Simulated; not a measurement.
# PbTiO3, a composed functional: a self-consistent calculation at fixed positions

Program: an electronic-structure code (development build), plane waves with its own PAW datasets. The cell matches entry 2107530 of the Crystallography Open Database, at 0.982 times its volume per atom.

## Input

Lengths are in Å, energies in eV and positions fractional. Keys for the starting density, mixing and convergence are left out.

```yaml
crystal:
  lattice:
    - [3.939926, 0.0, 0.0]
    - [0.0, 3.939926, 0.0]
    - [0.0, 0.0, 3.939926]
  atoms:
    - { symbol: Pb, position: [0.0, 0.0, 0.0], spin: 0.0 }
    - { symbol: Ti, position: [0.5, 0.5, 0.5], spin: 1.0 }
    - { symbol: O, position: [0.5, 0.5, 0.0], spin: 0.0 }
    - { symbol: O, position: [0.5, 0.0, 0.5], spin: 0.0 }
    - { symbol: O, position: [0.0, 0.5, 0.5], spin: 0.0 }
kpoints:
  mp_grid: { grid: [3, 3, 3], shift: [0, 0, 0] }
magnetization:
  spin_polarized: true
scf:
  occupations: { method: fermi_dirac }
hamiltonian:
  pseudopotentials: { kind: paw }
  xc: { exchange: pbesol, correlation: pbesol, exx: { coeff: 0.203 } }
basis:
  ecutwfc: 420
```

## Result

The hybrid ran on the mesh above. Its free energy and density were then corrected to a 5×5×5 mesh, by adding the change that a PBEsol run showed between the two meshes.

- Free energy: -15960.2225 eV per cell, -3192.0445 eV per atom (its zero depends on the PAW datasets)
- Valence electrons: 44
- k-points at the start of the run: 4
- Spin: collinear, with every site's spin moment under 0.01 μB

Electrons near each atom are the smooth valence density's integral over a sphere (radii in Å: Pb 1.40, Ti 1.40, O 0.95). The spheres may overlap, only waves up to 11 Å⁻¹ are summed, and the values aren't ionic charges.

| Atom | Electrons |
|---|---|
| Pb 1 | 11.76 |
| Ti 2 | 11.84 |
| O 3 | 5.71 |
| O 4 | 5.71 |
| O 5 | 5.71 |

Long-wave Fourier components of the smooth valence density, as its integral over the cell times exp(-iG·r), in electrons:

| h k l | d, Å | Re | Im |
|---|---|---|---|
| 0 0 1 | 3.940 | -4.32 | 0.00 |
| 0 1 0 | 3.940 | -4.32 | 0.00 |
| 1 0 0 | 3.940 | -4.32 | 0.00 |
| 0 1 1 | 2.786 | 9.26 | 0.00 |
| 0 1 -1 | 2.786 | 9.26 | 0.00 |
| 1 0 1 | 2.786 | 9.26 | 0.00 |
| 1 0 -1 | 2.786 | 9.26 | 0.00 |
| 1 1 0 | 2.786 | 9.26 | 0.00 |
| 1 -1 0 | 2.786 | 9.26 | 0.00 |
| 1 1 1 | 2.275 | 10.5 | 0.00 |
| 1 1 -1 | 2.275 | 10.5 | 0.00 |
| 1 -1 1 | 2.275 | 10.5 | 0.00 |
| 1 -1 -1 | 2.275 | 10.5 | 0.00 |
| 0 0 2 | 1.970 | 17.7 | 0.00 |

This state isn't known to be the ground state.
